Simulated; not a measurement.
# KTiS2, PBE: a self-consistent calculation at fixed positions

Program: an electronic-structure code (development build), plane waves with its own PAW datasets. The cell is a known structure type with other elements put in, then strained and with its atoms displaced. It was generated, and needn't be a real material.

## Input

Lengths are in Å, energies in eV and positions fractional. Keys for the starting density, mixing and convergence are left out.

```yaml
crystal:
  lattice:
    - [1.901456, 3.284575, -0.006674]
    - [-2.071381, 3.382681, 0.005911]
    - [-2.037709, 1.159455, 6.942775]
  atoms:
    - { symbol: K, position: [0.97449, 0.069861, 0.978174] }
    - { symbol: Ti, position: [0.449049, 0.042351, 0.493687] }
    - { symbol: S, position: [0.152352, 0.564841, 0.688927] }
    - { symbol: S, position: [0.726351, 0.471208, 0.301292] }
kpoints:
  mp_grid: { grid: [6, 5, 3], shift: [0.0, 0.5, 0.5] }
magnetization:
  spin_polarized: false
scf:
  occupations: { method: fermi_dirac }
  lower_state_search: "off"
hamiltonian:
  pseudopotentials: { kind: paw }
  xc: pbe
basis:
  ecutwfc: 420
```

## Result

- Free energy: -5846.5093 eV per cell, -1461.6273 eV per atom (its zero depends on the PAW datasets)
- Energy extrapolated to zero smearing: -5846.4421 eV per cell
- Valence electrons: 33
- k-points at the start of the run: 46
- Spin: not polarised

Electrons near each atom are the smooth valence density's integral over a sphere (radii in Å: K 1.40, Ti 1.40, S 1.32). The spheres may overlap, only waves up to 11 Å⁻¹ are summed, and the values aren't ionic charges.

| Atom | Electrons |
|---|---|
| K 1 | 7.90 |
| Ti 2 | 10.61 |
| S 3 | 5.35 |
| S 4 | 5.33 |

Long-wave Fourier components of the smooth valence density, as its integral over the cell times exp(-iG·r), in electrons:

| h k l | d, Å | Re | Im |
|---|---|---|---|
| 0 0 1 | 6.936 | -6.52 | 0.53 |
| 0 0 2 | 3.468 | 8.31 | 1.85 |
| 0 1 1 | 3.442 | -1.97 | 0.07 |
| 0 1 0 | 3.301 | 6.50 | -3.72 |
| 1 0 0 | 3.292 | -0.57 | -1.02 |
| 1 1 0 | 3.289 | -2.06 | -1.80 |
| 1 0 -1 | 3.183 | 7.09 | 0.19 |
| 1 1 1 | 3.171 | 7.41 | -1.72 |
| 0 1 2 | 2.904 | 16.4 | -2.36 |
| 1 1 -1 | 2.806 | 15.3 | -0.80 |
| 1 0 1 | 2.801 | 14.5 | 5.34 |
| 0 1 -1 | 2.666 | 0.04 | -0.81 |
| 1 0 -2 | 2.611 | -0.18 | -1.45 |
| 1 1 2 | 2.600 | 0.25 | -0.09 |

This state isn't known to be the ground state.
